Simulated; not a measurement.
# Ba2Pd4S4, r2SCAN: a self-consistent calculation at fixed positions

Program: an electronic-structure code (development build), plane waves with its own PAW datasets. The cell is a known structure type with other elements put in, then strained and with its atoms displaced. It was generated, and needn't be a real material.

## Input

Lengths are in Å, energies in eV and positions fractional. Keys for the starting density, mixing and convergence are left out.

```yaml
crystal:
  lattice:
    - [-0.143002, 6.265675, 0.10924]
    - [6.113443, -0.143002, 0.053435]
    - [2.931753, 2.95203, -6.30442]
  atoms:
    - { symbol: Ba, position: [0.395247, 0.630698, 0.742169] }
    - { symbol: Ba, position: [0.62743, 0.390148, 0.251047] }
    - { symbol: Pd, position: [0.005708, 0.500237, 0.503289] }
    - { symbol: Pd, position: [0.500042, 0.987507, 0.997518] }
    - { symbol: Pd, position: [0.000579, 0.018649, 0.495737] }
    - { symbol: Pd, position: [0.015572, 0.998078, 0.989964] }
    - { symbol: S, position: [0.136132, 0.371013, 0.233001] }
    - { symbol: S, position: [0.394766, 0.13475, 0.72133] }
    - { symbol: S, position: [0.885426, 0.628335, 0.745784] }
    - { symbol: S, position: [0.607659, 0.866931, 0.263431] }
kpoints:
  mp_grid: { grid: [3, 3, 3], shift: [0.0, 0.5, 0.0] }
magnetization:
  spin_polarized: false
scf:
  occupations: { method: fermi_dirac, width: 0.0669 }
  lower_state_search: "off"
hamiltonian:
  pseudopotentials: { kind: paw }
  xc: r2scan
basis:
  ecutwfc: 500
```

## Result

- Free energy: -43503.4988 eV per cell, -4350.3499 eV per atom (its zero depends on the PAW datasets)
- Energy extrapolated to zero smearing: -43503.4585 eV per cell
- Valence electrons: 116
- k-points at the start of the run: 14
- Spin: not polarised

Electrons near each atom are the smooth valence density's integral over a sphere (radii in Å: Ba 1.40, Pd 1.40, S 1.32). The spheres may overlap, only waves up to 11 Å⁻¹ are summed, and the values aren't ionic charges.

| Atom | Electrons |
|---|---|
| Ba 1 | 7.39 |
| Ba 2 | 7.39 |
| Pd 3 | 17.36 |
| Pd 4 | 17.32 |
| Pd 5 | 17.36 |
| Pd 6 | 17.11 |
| S 7 | 5.56 |
| S 8 | 5.50 |
| S 9 | 5.61 |
| S 10 | 5.49 |

Long-wave Fourier components of the smooth valence density, as its integral over the cell times exp(-iG·r), in electrons:

| h k l | d, Å | Re | Im |
|---|---|---|---|
| 0 0 1 | 6.382 | -1.37 | 1.13 |
| 1 0 0 | 5.699 | 20.2 | -1.81 |
| 0 1 0 | 5.549 | 20.9 | 0.24 |
| 1 0 1 | 5.542 | -21.4 | -0.45 |
| 0 1 1 | 5.471 | 21.2 | 3.88 |
| 1 -1 0 | 4.476 | 0.55 | 1.69 |
| 1 1 1 | 4.272 | -0.73 | -1.16 |
| 1 -1 -1 | 3.685 | -4.60 | -1.33 |
| 1 -1 1 | 3.645 | 4.73 | -2.24 |
| 1 1 0 | 3.612 | -4.67 | -4.00 |
| 1 0 -1 | 3.577 | -30.6 | -1.27 |
| 0 1 -1 | 3.522 | 31.3 | 1.75 |
| 1 1 2 | 3.491 | 4.43 | 1.06 |
| 1 0 2 | 3.462 | 30.6 | -0.56 |

This state isn't known to be the ground state.
